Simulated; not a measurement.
# Ge8O16, PBE +U: a self-consistent calculation at fixed positions

Program: an electronic-structure code (development build), plane waves with its own PAW datasets. The cell is a crystal's, with a point defect. It was generated, and needn't be a real material.

## Input

Lengths are in Å, energies in eV and positions fractional. Keys for the starting density, mixing and convergence are left out.

```yaml
crystal:
  lattice:
    - [4.42183381, 4.42183381, 0.0]
    - [-4.42183381, 4.42183381, 0.0]
    - [0.0, 0.0, 5.83682063]
  atoms:
    - { symbol: Ge, position: [0.0, 0.013825301, 0.017634313] }
    - { symbol: Ge, position: [0.0, 0.013825301, 0.482365687] }
    - { symbol: Ge, position: [0.5, 0.5, 0.0] }
    - { symbol: Ge, position: [0.5, 0.5, 0.5] }
    - { symbol: Ge, position: [0.5, 0.0, 0.25] }
    - { symbol: Ge, position: [0.5, 0.0, 0.75] }
    - { symbol: Ge, position: [0.0, 0.5, 0.25] }
    - { symbol: Ge, position: [0.0, 0.478504532, 0.75] }
    - { symbol: O, position: [0.304, 0.0, 0.0] }
    - { symbol: O, position: [0.304, 0.0, 0.5] }
    - { symbol: O, position: [0.804, 0.5, 0.0] }
    - { symbol: O, position: [0.804, 0.5, 0.5] }
    - { symbol: O, position: [0.696, 0.0, 0.0] }
    - { symbol: O, position: [0.696, 0.0, 0.5] }
    - { symbol: O, position: [0.196, 0.5, 0.0] }
    - { symbol: O, position: [0.196, 0.5, 0.5] }
    - { symbol: O, position: [0.5, 0.696, 0.25] }
    - { symbol: O, position: [0.5, 0.696, 0.75] }
    - { symbol: O, position: [0.0, 0.196, 0.25] }
    - { symbol: O, position: [0.0, 0.196, 0.75] }
    - { symbol: O, position: [0.5, 0.304, 0.25] }
    - { symbol: O, position: [0.5, 0.304, 0.75] }
    - { symbol: O, position: [0.0, 0.804, 0.25] }
    - { symbol: O, position: [0.0, 0.804, 0.75], spin: 1.0 }
kpoints:
  mp_grid: { grid: [3, 3, 3], shift: [0.5, 0.5, 0.0] }
magnetization:
  spin_polarized: true
scf:
  occupations: { method: fermi_dirac }
hamiltonian:
  pseudopotentials: { kind: paw }
  xc: pbe
  hubbard:
    projectors: all-electron-ortho-atomic
    sites: [{ species: O, l: p, u_eff: 8.16 }]
basis:
  ecutwfc: 420
total_charge: 1
```

## Result

- Free energy: -43396.5396 eV per cell, -1808.1891 eV per atom (its zero depends on the PAW datasets)
- Energy extrapolated to zero smearing: -43396.5396 eV per cell
- Valence electrons: 207
- k-points at the start of the run: 8
- Spin: collinear

Electrons near each atom are the smooth valence density's integral over a sphere (radii in Å: Ge 1.40, O 0.95). The spheres may overlap, only waves up to 11 Å⁻¹ are summed, and the values aren't ionic charges. The spin moments are the program's own, from other spheres that don't overlap.

| Atom | Electrons | Spin moment, μB |
|---|---|---|
| Ge 1 | 14.26 | 0.00 |
| Ge 2 | 14.26 | 0.00 |
| Ge 3 | 14.13 | 0.00 |
| Ge 4 | 14.13 | 0.00 |
| Ge 5 | 14.13 | 0.00 |
| Ge 6 | 14.13 | 0.00 |
| Ge 7 | 14.13 | 0.00 |
| Ge 8 | 14.25 | 0.00 |
| O 9 | 5.88 | 0.01 |
| O 10 | 5.88 | 0.01 |
| O 11 | 5.88 | 0.00 |
| O 12 | 5.88 | 0.00 |
| O 13 | 5.88 | 0.01 |
| O 14 | 5.88 | 0.01 |
| O 15 | 5.88 | 0.00 |
| O 16 | 5.88 | 0.00 |
| O 17 | 5.88 | 0.00 |
| O 18 | 5.88 | 0.00 |
| O 19 | 6.01 | 0.00 |
| O 20 | 5.93 | 0.00 |
| O 21 | 5.89 | 0.00 |
| O 22 | 5.89 | 0.00 |
| O 23 | 5.90 | 0.00 |
| O 24 | 5.53 | 0.84 |

Long-wave Fourier components of the smooth valence density, as its integral over the cell times exp(-iG·r), in electrons:

| h k l | d, Å | Re | Im |
|---|---|---|---|
| 1 0 0 | 6.253 | -0.30 | 0.00 |
| 0 1 0 | 6.253 | -0.11 | -3.91 |
| 0 0 1 | 5.837 | 0.00 | -2.89 |
| 1 1 0 | 4.422 | -0.07 | -3.59 |
| 1 -1 0 | 4.422 | -0.07 | 3.59 |
| 1 0 1 | 4.267 | 0.00 | -2.66 |
| 1 0 -1 | 4.267 | 0.00 | 2.66 |
| 0 1 1 | 4.267 | 1.58 | -2.42 |
| 0 1 -1 | 4.267 | -1.58 | 2.42 |
| 1 1 1 | 3.525 | 1.44 | -2.25 |
| 1 1 -1 | 3.525 | -1.44 | 2.25 |
| 1 -1 1 | 3.525 | -1.44 | -2.25 |
| 1 -1 -1 | 3.525 | 1.44 | 2.25 |
| 2 0 0 | 3.127 | 84.5 | 0.00 |

This state isn't known to be the ground state.
